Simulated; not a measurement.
# Sb2Ag2Br2S4, PBE: a self-consistent calculation at fixed positions

Program: an electronic-structure code (development build), plane waves with its own PAW datasets. The cell is a slab in vacuum. It was generated, and needn't be a real material.

## Input

Lengths are in Å, energies in eV and positions fractional. Keys for the starting density, mixing and convergence are left out.

```yaml
crystal:
  lattice:
    - [6.774177, 0.0, 0.0]
    - [-1.16069, -3.778939, 0.0]
    - [0.0, 0.0, 26.18183734]
  atoms:
    - { symbol: Sb, position: [0.610605, 0.347735, 0.62109677] }
    - { symbol: Sb, position: [0.407035, 0.707382, 0.38203242] }
    - { symbol: Ag, position: [0.019876, 0.026604, 0.49290755] }
    - { symbol: Ag, position: [0.054221, 0.103354, 0.67534746] }
    - { symbol: Br, position: [0.710504, 0.375696, 0.46821353] }
    - { symbol: Br, position: [0.313246, 0.712132, 0.52249259] }
    - { symbol: S, position: [0.684512, 0.322411, 0.32465254] }
    - { symbol: S, position: [0.297816, 0.716044, 0.65714043] }
    - { symbol: S, position: [0.857058, 0.940575, 0.58023858] }
    - { symbol: S, position: [0.205391, 0.127723, 0.40194199] }
kpoints:
  mp_grid: { grid: [3, 5, 1], shift: [0.5, 0.5, 0.0] }
magnetization:
  spin_polarized: false
scf:
  occupations: { method: methfessel_paxton, width: 0.1631 }
  lower_state_search: "off"
hamiltonian:
  pseudopotentials: { kind: paw }
  xc: pbe
efield:
  axis: 3
  dipole_correction: true
basis:
  ecutwfc: 420
```

## Result

- Free energy: -37321.4837 eV per cell, -3732.1484 eV per atom (its zero depends on the PAW datasets)
- Energy extrapolated to zero smearing: -37321.4856 eV per cell
- Valence electrons: 106
- k-points at the start of the run: 8
- Spin: not polarised

Electrons near each atom are the smooth valence density's integral over a sphere (radii in Å: Sb 1.40, Ag 1.40, Br 1.40, S 1.32). The spheres may overlap, only waves up to 11 Å⁻¹ are summed, and the values aren't ionic charges.

| Atom | Electrons |
|---|---|
| Sb 1 | 12.70 |
| Sb 2 | 12.88 |
| Ag 3 | 17.89 |
| Ag 4 | 17.87 |
| Br 5 | 5.96 |
| Br 6 | 5.97 |
| S 7 | 4.87 |
| S 8 | 5.13 |
| S 9 | 5.12 |
| S 10 | 5.33 |

Long-wave Fourier components of the smooth valence density, as its integral over the cell times exp(-iG·r), in electrons:

| h k l | d, Å | Re | Im |
|---|---|---|---|
| 0 0 1 | 26.182 | -78.8 | 14.9 |
| 0 0 2 | 13.091 | 21.4 | -12.7 |
| 0 0 3 | 8.727 | 18.2 | -4.64 |
| 0 0 4 | 6.545 | -16.0 | 19.0 |
| 1 0 0 | 6.476 | 9.78 | -7.56 |
| 1 0 1 | 6.286 | -7.64 | 20.0 |
| 1 0 -1 | 6.286 | -7.78 | -10.4 |
| 1 0 2 | 5.804 | 12.8 | -12.7 |
| 1 0 -2 | 5.804 | -0.20 | 14.3 |
| 0 0 5 | 5.236 | -10.8 | -16.0 |
| 1 0 3 | 5.200 | -28.0 | -6.34 |
| 1 0 -3 | 5.200 | 2.01 | -1.13 |
| 1 0 4 | 4.603 | 39.3 | 16.5 |
| 1 0 -4 | 4.603 | 12.1 | -13.8 |

This state isn't known to be the ground state.
